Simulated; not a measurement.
# BiKF2, r2SCAN: a self-consistent calculation at fixed positions

Program: an electronic-structure code (development build), plane waves with its own PAW datasets. The cell is a known structure type with other elements put in, then strained and with its atoms displaced. It was generated, and needn't be a real material.

## Input

Lengths are in Å, energies in eV and positions fractional. Keys for the starting density, mixing and convergence are left out.

```yaml
crystal:
  lattice:
    - [3.867195, -0.000982, -0.00927]
    - [-1.934448, 3.37592, 0.008196]
    - [-1.950567, 1.133033, 7.013737]
  atoms:
    - { symbol: Bi, position: [0.510724, 0.511499, 0.504786] }
    - { symbol: K, position: [0.998099, 0.02615, 0.986234] }
    - { symbol: F, position: [0.269572, 0.773124, 0.724041] }
    - { symbol: F, position: [0.740389, 0.208751, 0.288932] }
kpoints:
  mp_grid: { grid: [5, 5, 3], shift: [0.5, 0.5, 0.5] }
magnetization:
  spin_polarized: false
scf:
  occupations: { method: fermi_dirac }
  lower_state_search: "off"
hamiltonian:
  pseudopotentials: { kind: paw }
  xc: r2scan
basis:
  ecutwfc: 500
```

## Result

- Free energy: -15573.9138 eV per cell, -3893.4784 eV per atom (its zero depends on the PAW datasets)
- Energy extrapolated to zero smearing: -15573.8945 eV per cell
- Valence electrons: 38
- k-points at the start of the run: 38
- Spin: not polarised

Electrons near each atom are the smooth valence density's integral over a sphere (radii in Å: Bi 1.40, K 1.40, F 0.96). The spheres may overlap, only waves up to 11 Å⁻¹ are summed, and the values aren't ionic charges.

| Atom | Electrons |
|---|---|
| Bi 1 | 12.53 |
| K 2 | 7.80 |
| F 3 | 6.66 |
| F 4 | 6.65 |

Long-wave Fourier components of the smooth valence density, as its integral over the cell times exp(-iG·r), in electrons:

| h k l | d, Å | Re | Im |
|---|---|---|---|
| 0 0 1 | 7.008 | -8.05 | 1.17 |
| 0 0 2 | 3.504 | 3.69 | 1.32 |
| 0 1 0 | 3.332 | -0.89 | -0.15 |
| 1 -1 -1 | 3.317 | -2.07 | 0.15 |
| 1 0 0 | 3.311 | -4.11 | 0.67 |
| 0 1 1 | 3.216 | 2.27 | -1.46 |
| 1 0 -1 | 3.199 | 2.70 | -0.81 |
| 1 -1 0 | 3.192 | 2.27 | 1.97 |
| 0 1 -1 | 2.837 | 21.9 | -0.53 |
| 1 -1 -2 | 2.835 | 22.4 | 0.44 |
| 1 0 1 | 2.824 | 22.6 | -1.01 |
| 0 1 2 | 2.635 | -0.27 | 0.87 |
| 1 0 -2 | 2.626 | 2.44 | -0.42 |
| 1 -1 1 | 2.616 | 0.60 | 0.92 |

This state isn't known to be the ground state.
